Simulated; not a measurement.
# H2CaPdO6, ωPBEh: a self-consistent calculation at fixed positions

Program: an electronic-structure code (development build), plane waves with its own PAW datasets. The cell is a known structure type with other elements put in, at an estimated volume. It was generated, and needn't be a real material.

## Input

Lengths are in Å, energies in eV and positions fractional. Keys for the starting density, mixing and convergence are left out.

```yaml
crystal:
  lattice:
    - [0.0, 3.498442, 3.498442]
    - [3.498442, 0.0, 3.498442]
    - [3.498442, 3.498442, 0.0]
  atoms:
    - { symbol: H, position: [0.25, 0.25, 0.25] }
    - { symbol: H, position: [0.75, 0.75, 0.75] }
    - { symbol: Ca, position: [0.5, 0.5, 0.5] }
    - { symbol: Pd, position: [0.0, 0.0, 0.0] }
    - { symbol: O, position: [0.767, 0.233, 0.233] }
    - { symbol: O, position: [0.233, 0.767, 0.233] }
    - { symbol: O, position: [0.233, 0.767, 0.767] }
    - { symbol: O, position: [0.767, 0.233, 0.767] }
    - { symbol: O, position: [0.233, 0.233, 0.767] }
    - { symbol: O, position: [0.767, 0.767, 0.233] }
kpoints:
  mp_grid: { grid: [3, 3, 3], shift: [0, 0, 0] }
magnetization:
  spin_polarized: false
scf:
  occupations: { method: fermi_dirac }
hamiltonian:
  pseudopotentials: { kind: paw }
  xc: wpbeh
basis:
  ecutwfc: 420
```

## Result

The hybrid ran on the mesh above. Its free energy and density were then corrected to a 5×5×5 mesh, by adding the change that a PBE run showed between the two meshes.

- Free energy: -12191.4911 eV per cell, -1219.1491 eV per atom (its zero depends on the PAW datasets)
- Valence electrons: 66
- k-points at the start of the run: 4
- Spin: not polarised

Electrons near each atom are the smooth valence density's integral over a sphere (radii in Å: H 0.66, Ca 1.40, Pd 1.40, O 0.95). The spheres may overlap, only waves up to 11 Å⁻¹ are summed, and the values aren't ionic charges.

| Atom | Electrons |
|---|---|
| H 1 | 0.30 |
| H 2 | 0.30 |
| Ca 3 | 11.12 |
| Pd 4 | 23.08 |
| O 5 | 5.96 |
| O 6 | 5.96 |
| O 7 | 5.96 |
| O 8 | 5.96 |
| O 9 | 5.96 |
| O 10 | 5.96 |

Long-wave Fourier components of the smooth valence density, as its integral over the cell times exp(-iG·r), in electrons:

| h k l | d, Å | Re | Im |
|---|---|---|---|
| 0 1 0 | 4.040 | 9.47 | 0.00 |
| 1 0 0 | 4.040 | 9.47 | 0.00 |
| 1 1 1 | 4.040 | 9.47 | 0.00 |
| 0 0 1 | 4.040 | 9.47 | 0.00 |
| 1 1 0 | 3.498 | 27.8 | 0.00 |
| 0 1 1 | 3.498 | 27.8 | 0.00 |
| 1 0 1 | 3.498 | 27.8 | 0.00 |
| 1 2 1 | 2.474 | 7.41 | 0.00 |
| 1 -1 0 | 2.474 | 7.41 | 0.00 |
| 2 1 1 | 2.474 | 7.41 | 0.00 |
| 0 1 -1 | 2.474 | 7.41 | 0.00 |
| 1 0 -1 | 2.474 | 7.41 | 0.00 |
| 1 1 2 | 2.474 | 7.41 | 0.00 |
| 0 2 1 | 2.110 | 3.20 | 0.00 |

This state isn't known to be the ground state.
